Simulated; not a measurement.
# W2Br2, PBE with spin-orbit coupling: a self-consistent calculation at fixed positions

Program: an electronic-structure code (development build), plane waves with its own PAW datasets. The cell is a known structure type with other elements put in, at an estimated volume. It was generated, and needn't be a real material.

## Input

Lengths are in Å, energies in eV and positions fractional. Keys for the starting density, mixing and convergence are left out.

```yaml
crystal:
  lattice:
    - [2.8803472, 5.76069439, 2.8803472]
    - [2.8803472, 0.0, 2.8803472]
    - [-2.8803472, 0.0, 2.8803472]
  atoms:
    - { symbol: W, position: [0.0, 0.0, 0.0], spin: 1, spin_axis: [-0.70711, 0.0, 0.70711] }
    - { symbol: W, position: [0.5, 0.0, 0.5], spin: -1, spin_axis: [-0.70711, 0.0, 0.70711] }
    - { symbol: Br, position: [0.0, 0.5, 0.5] }
    - { symbol: Br, position: [0.5, 0.5, 0.0] }
kpoints:
  mp_grid: { grid: [3, 5, 5], shift: [0.5, 0.5, 0.5] }
magnetization:
  noncollinear: true
  spin_orbit: true
scf:
  occupations: { method: fermi_dirac, width: 0.1254 }
hamiltonian:
  pseudopotentials: { kind: paw_fr }
  xc: pbe
basis:
  ecutwfc: 420
```

## Result

- Free energy: -26376.8953 eV per cell, -6594.2238 eV per atom (its zero depends on the PAW datasets)
- Energy extrapolated to zero smearing: -26376.8363 eV per cell
- Valence electrons: 42
- k-points at the start of the run: 24
- Spin: spinor wavefunctions
- Total spin moment of the cell: about (0.0, 0.0, 0.0) μB

Electrons near each atom are the smooth valence density's integral over a sphere (radii in Å: W 1.40, Br 1.40). The spheres may overlap, only waves up to 11 Å⁻¹ are summed, and the values aren't ionic charges. The spin moments are the program's own, under a smooth weight round each atom that overlaps its neighbours', so an atom can show some of a neighbour's spin and they needn't add up to the total.

| Atom | Electrons | Spin moment (x, y, z), μB |
|---|---|---|
| W 1 | 12.06 | -1.57, 0.00, 1.57 |
| W 2 | 12.06 | 1.57, 0.00, -1.57 |
| Br 3 | 6.14 | -0.04, 0.00, 0.04 |
| Br 4 | 6.14 | 0.04, 0.00, -0.04 |

Long-wave Fourier components of the smooth valence density, as its integral over the cell times exp(-iG·r), in electrons:

| h k l | d, Å | Re | Im |
|---|---|---|---|
| 1 0 -1 | 3.326 | 9.71 | 0.00 |
| 0 1 0 | 3.326 | 9.71 | 0.00 |
| 1 0 1 | 3.326 | 9.71 | 0.00 |
| 2 1 0 | 3.326 | 9.71 | 0.00 |
| 1 1 1 | 2.880 | 19.1 | 0.00 |
| 1 1 -1 | 2.880 | 19.1 | 0.00 |
| 2 0 0 | 2.880 | 19.2 | 0.00 |
| 0 0 2 | 2.037 | 9.97 | 0.00 |
| 2 2 0 | 2.037 | 9.97 | 0.00 |
| 3 1 -1 | 2.037 | 10.0 | 0.00 |
| 1 -1 1 | 2.037 | 9.99 | 0.00 |
| 1 -1 -1 | 2.037 | 9.99 | 0.00 |
| 3 1 1 | 2.037 | 10.0 | 0.00 |
| 0 1 2 | 1.737 | 5.32 | 0.00 |

This state isn't known to be the ground state.
